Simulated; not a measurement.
# S2CuCr, HSE06: a self-consistent calculation at fixed positions

Program: an electronic-structure code (development build), plane waves with its own PAW datasets. The cell matches entry 1525528 of the Crystallography Open Database, at 0.964 times its volume per atom.

## Input

Lengths are in Å, energies in eV and positions fractional. Keys for the starting density, mixing and convergence are left out.

```yaml
crystal:
  lattice:
    - [1.71986705, 0.99296885, 6.15306393]
    - [-1.71986705, 0.99296885, 6.15306393]
    - [0.0, -1.98592782, 6.15306393]
  atoms:
    - { symbol: S, position: [0.735, 0.735, 0.735] }
    - { symbol: S, position: [0.2579, 0.2579, 0.2579] }
    - { symbol: Cu, position: [0.8517, 0.8517, 0.8517], spin: 1.0 }
    - { symbol: Cr, position: [0.0, 0.0, 0.0], spin: 3.0 }
kpoints:
  mp_grid: { grid: [6, 6, 6], shift: [0, 0, 0] }
magnetization:
  spin_polarized: true
scf:
  occupations: { method: fermi_dirac }
hamiltonian:
  pseudopotentials: { kind: paw }
  xc: hse06
basis:
  ecutwfc: 420
```

## Result

- Free energy: -11809.0252 eV per cell, -2952.2563 eV per atom (its zero depends on the PAW datasets)
- Energy extrapolated to zero smearing: -11809.0251 eV per cell
- Valence electrons: 45
- k-points at the start of the run: 32
- Spin: collinear
- Total spin moment of the cell: about 3.0 μB

Electrons near each atom are the smooth valence density's integral over a sphere (radii in Å: S 1.32, Cu 1.40, Cr 1.40). The spheres may overlap, only waves up to 11 Å⁻¹ are summed, and the values aren't ionic charges. The spin moments are the program's own, from other spheres that don't overlap.

| Atom | Electrons | Spin moment, μB |
|---|---|---|
| S 1 | 5.62 | -0.08 |
| S 2 | 5.61 | -0.04 |
| Cu 3 | 18.74 | 0.00 |
| Cr 4 | 13.49 | 2.78 |

Long-wave Fourier components of the smooth valence density, as its integral over the cell times exp(-iG·r), in electrons:

| h k l | d, Å | Re | Im |
|---|---|---|---|
| 1 1 1 | 6.153 | -2.05 | 6.10 |
| 2 2 2 | 3.076 | 15.9 | -10.1 |
| 1 0 0 | 2.941 | 17.5 | 11.6 |
| 0 0 1 | 2.941 | 17.5 | 11.6 |
| 0 1 0 | 2.941 | 17.5 | 11.6 |
| 1 0 1 | 2.835 | 0.15 | 13.4 |
| 0 1 1 | 2.835 | 0.15 | 13.4 |
| 1 1 0 | 2.835 | 0.15 | 13.4 |
| 1 1 2 | 2.503 | 0.46 | -7.07 |
| 2 1 1 | 2.503 | 0.46 | -7.07 |
| 1 2 1 | 2.503 | 0.46 | -7.07 |
| 2 1 2 | 2.318 | 5.92 | -12.8 |
| 1 2 2 | 2.318 | 5.92 | -12.8 |
| 2 2 1 | 2.318 | 5.92 | -12.8 |

This state isn't known to be the ground state. A hybrid can settle in a wrong state on a partly filled d or f shell, so these values are doubtful.
